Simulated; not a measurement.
# Zn4P4Ca2, PBE: a self-consistent calculation at fixed positions

Program: an electronic-structure code (development build), plane waves with its own PAW datasets. The cell is a slab in vacuum. It was generated, and needn't be a real material.

## Input

Lengths are in Å, energies in eV and positions fractional. Keys for the starting density, mixing and convergence are left out.

```yaml
crystal:
  lattice:
    - [6.627794, 0.0, 0.0]
    - [0.166005, -3.890012, 0.0]
    - [0.0, 0.0, 23.0588966]
  atoms:
    - { symbol: Zn, position: [0.622251, 0.43066, 0.37157536] }
    - { symbol: Zn, position: [0.654111, 0.899914, 0.52772896] }
    - { symbol: Zn, position: [0.383201, 0.872696, 0.43154718] }
    - { symbol: Zn, position: [0.388599, 0.382094, 0.58035383] }
    - { symbol: P, position: [0.254678, 0.393508, 0.3716353] }
    - { symbol: P, position: [0.265526, 0.918229, 0.52867332] }
    - { symbol: P, position: [0.749451, 0.910175, 0.42435454] }
    - { symbol: P, position: [0.75623, 0.433243, 0.58400946] }
    - { symbol: Ca, position: [0.013713, 0.386892, 0.48090539] }
    - { symbol: Ca, position: [0.053299, 0.90872, 0.62842464] }
kpoints:
  mp_grid: { grid: [3, 5, 1], shift: [0.5, 0.0, 0.0] }
magnetization:
  spin_polarized: false
scf:
  occupations: { method: fermi_dirac }
hamiltonian:
  pseudopotentials: { kind: paw }
  xc: pbe
basis:
  ecutwfc: 420
efield:
  axis: 3
  dipole_correction: true
```

## Result

- Free energy: -19935.1815 eV per cell, -1993.5181 eV per atom (its zero depends on the PAW datasets)
- Energy extrapolated to zero smearing: -19935.1127 eV per cell
- Valence electrons: 88
- k-points at the start of the run: 8
- Spin: not polarised

Electrons near each atom are the smooth valence density's integral over a sphere (radii in Å: Zn 1.40, P 1.39, Ca 1.40). The spheres may overlap, only waves up to 11 Å⁻¹ are summed, and the values aren't ionic charges.

| Atom | Electrons |
|---|---|
| Zn 1 | 11.21 |
| Zn 2 | 11.40 |
| Zn 3 | 11.42 |
| Zn 4 | 11.34 |
| P 5 | 4.25 |
| P 6 | 4.74 |
| P 7 | 4.56 |
| P 8 | 4.55 |
| Ca 9 | 8.55 |
| Ca 10 | 8.46 |

Long-wave Fourier components of the smooth valence density, as its integral over the cell times exp(-iG·r), in electrons:

| h k l | d, Å | Re | Im |
|---|---|---|---|
| 0 0 1 | 23.059 | -74.7 | -2.30 |
| 0 0 2 | 11.529 | 42.3 | 2.16 |
| 0 0 3 | 7.686 | -7.76 | 0.91 |
| 1 0 0 | 6.622 | -14.5 | -1.31 |
| 1 0 1 | 6.364 | 16.2 | 9.57 |
| 1 0 -1 | 6.364 | 9.00 | -7.57 |
| 0 0 4 | 5.765 | -13.9 | -4.99 |
| 1 0 2 | 5.742 | -11.9 | -10.6 |
| 1 0 -2 | 5.742 | -2.96 | 10.3 |
| 1 0 3 | 5.017 | 1.82 | 2.64 |
| 1 0 -3 | 5.017 | -1.02 | -4.82 |
| 0 0 5 | 4.612 | 17.7 | 7.36 |
| 1 0 4 | 4.348 | 10.9 | 10.5 |
| 1 0 -4 | 4.348 | 2.21 | -4.46 |

This state isn't known to be the ground state.
